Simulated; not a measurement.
# BH3, a composed functional: a self-consistent calculation at fixed positions

Program: an electronic-structure code (development build), plane waves with its own PAW datasets. The system is an isolated atom, molecule or cluster in a periodic box.

## Input

Lengths are in Å, energies in eV and positions fractional. Keys for the starting density, mixing and convergence are left out.

```yaml
crystal:
  lattice:
    - [9.743592, 0.0, 0.0]
    - [0.0, 9.292368, 0.0]
    - [0.0, 0.0, 10.033392]
  atoms:
    - { symbol: B, position: [0.519717061, 0.501363049, 0.500653729] }
    - { symbol: H, position: [0.550126567, 0.562569951, 0.405123294] }
    - { symbol: H, position: [0.417172732, 0.437430049, 0.505977034] }
    - { symbol: H, position: [0.582827268, 0.511237803, 0.594876706] }
kpoints:
  mp_grid: { grid: [1, 1, 1], shift: [0.0, 0.0, 0.0] }
magnetization:
  spin_polarized: false
scf:
  occupations: { method: fermi_dirac }
  lower_state_search: "off"
hamiltonian:
  pseudopotentials: { kind: paw }
  xc: { exchange: { pbe: 0.23, slater: 0.77 }, correlation: lda }
basis:
  ecutwfc: 420
```

## Result

- Free energy: -198.0561 eV per cell, -49.5140 eV per atom (its zero depends on the PAW datasets)
- Energy extrapolated to zero smearing: -198.0561 eV per cell
- Valence electrons: 6
- k-points at the start of the run: 1
- Spin: not polarised

Electrons near each atom are the smooth valence density's integral over a sphere (radii in Å: B 1.15, H 0.66). The spheres may overlap, only waves up to 11 Å⁻¹ are summed, and the values aren't ionic charges.

| Atom | Electrons |
|---|---|
| B 1 | 3.28 |
| H 2 | 0.82 |
| H 3 | 0.81 |
| H 4 | 0.84 |

Long-wave Fourier components of the smooth valence density, as its integral over the cell times exp(-iG·r), in electrons:

| h k l | d, Å | Re | Im |
|---|---|---|---|
| 0 0 1 | 10.033 | -5.32 | 0.05 |
| 1 0 0 | 9.744 | -5.32 | 0.63 |
| 0 1 0 | 9.292 | -5.50 | 0.10 |
| 1 0 1 | 6.990 | 4.62 | -0.47 |
| 1 0 -1 | 6.990 | 4.83 | -0.47 |
| 0 1 1 | 6.818 | 5.09 | -0.11 |
| 0 1 -1 | 6.818 | 4.67 | 0.06 |
| 1 1 0 | 6.725 | 4.50 | -0.71 |
| 1 -1 0 | 6.725 | 5.27 | -0.50 |
| 1 1 1 | 5.586 | -4.08 | 0.56 |
| 1 1 -1 | 5.586 | -3.91 | 0.42 |
| 1 -1 1 | 5.586 | -4.38 | 0.41 |
| 1 -1 -1 | 5.586 | -4.99 | 0.43 |
| 0 0 2 | 5.017 | 3.67 | -0.09 |

This state isn't known to be the ground state.
